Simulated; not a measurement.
# YbOs2Si2, PBE: a self-consistent calculation at fixed positions

Program: an electronic-structure code (development build), plane waves with its own PAW datasets. The cell is strained, with displaced atoms. It was generated, and needn't be a real material.

## Input

Lengths are in Å, energies in eV and positions fractional. Keys for the starting density, mixing and convergence are left out.

```yaml
crystal:
  lattice:
    - [-0.033092, 4.099735, -0.026823]
    - [4.015737, -0.033092, -0.031274]
    - [2.027861, 2.06466, -4.84191]
  atoms:
    - { symbol: Yb, position: [0.01429, 0.006057, 0.017503] }
    - { symbol: Os, position: [0.705026, 0.282398, 0.502876] }
    - { symbol: Os, position: [0.221288, 0.718182, 0.530308] }
    - { symbol: Si, position: [0.366159, 0.388112, 0.25817] }
    - { symbol: Si, position: [0.630794, 0.63284, 0.780596] }
kpoints:
  mp_grid: { grid: [5, 5, 4], shift: [0.5, 0.5, 0.5] }
magnetization:
  spin_polarized: false
scf:
  occupations: { method: fermi_dirac }
  lower_state_search: "off"
hamiltonian:
  pseudopotentials: { kind: paw }
  xc: pbe
basis:
  ecutwfc: 420
```

## Result

- Free energy: -37837.9117 eV per cell, -7567.5823 eV per atom (its zero depends on the PAW datasets)
- Energy extrapolated to zero smearing: -37837.8186 eV per cell
- Valence electrons: 64
- k-points at the start of the run: 50
- Spin: not polarised

Electrons near each atom are the smooth valence density's integral over a sphere (radii in Å: Yb 1.40, Os 1.40, Si 1.40). The spheres may overlap, only waves up to 11 Å⁻¹ are summed, and the values aren't ionic charges.

| Atom | Electrons |
|---|---|
| Yb 1 | 22.13 |
| Os 2 | 15.24 |
| Os 3 | 15.26 |
| Si 4 | 4.37 |
| Si 5 | 4.26 |

Long-wave Fourier components of the smooth valence density, as its integral over the cell times exp(-iG·r), in electrons:

| h k l | d, Å | Re | Im |
|---|---|---|---|
| 0 0 1 | 4.812 | -4.79 | 0.37 |
| 1 0 1 | 3.789 | 18.3 | -2.97 |
| 1 0 0 | 3.753 | 14.9 | -1.96 |
| 0 1 1 | 3.726 | 18.1 | -2.48 |
| 0 1 0 | 3.685 | 11.4 | -0.53 |
| 1 -1 0 | 2.892 | 1.52 | -4.66 |
| 1 1 1 | 2.845 | 0.25 | -6.32 |
| 1 0 2 | 2.543 | 11.3 | -4.76 |
| 0 1 2 | 2.526 | 14.4 | -3.87 |
| 1 0 -1 | 2.510 | 14.9 | 0.20 |
| 0 1 -1 | 2.487 | 19.2 | 1.49 |
| 1 -1 -1 | 2.481 | 27.8 | 5.58 |
| 1 -1 1 | 2.477 | 27.8 | -0.55 |
| 1 1 2 | 2.471 | 28.0 | -4.60 |

This state isn't known to be the ground state.
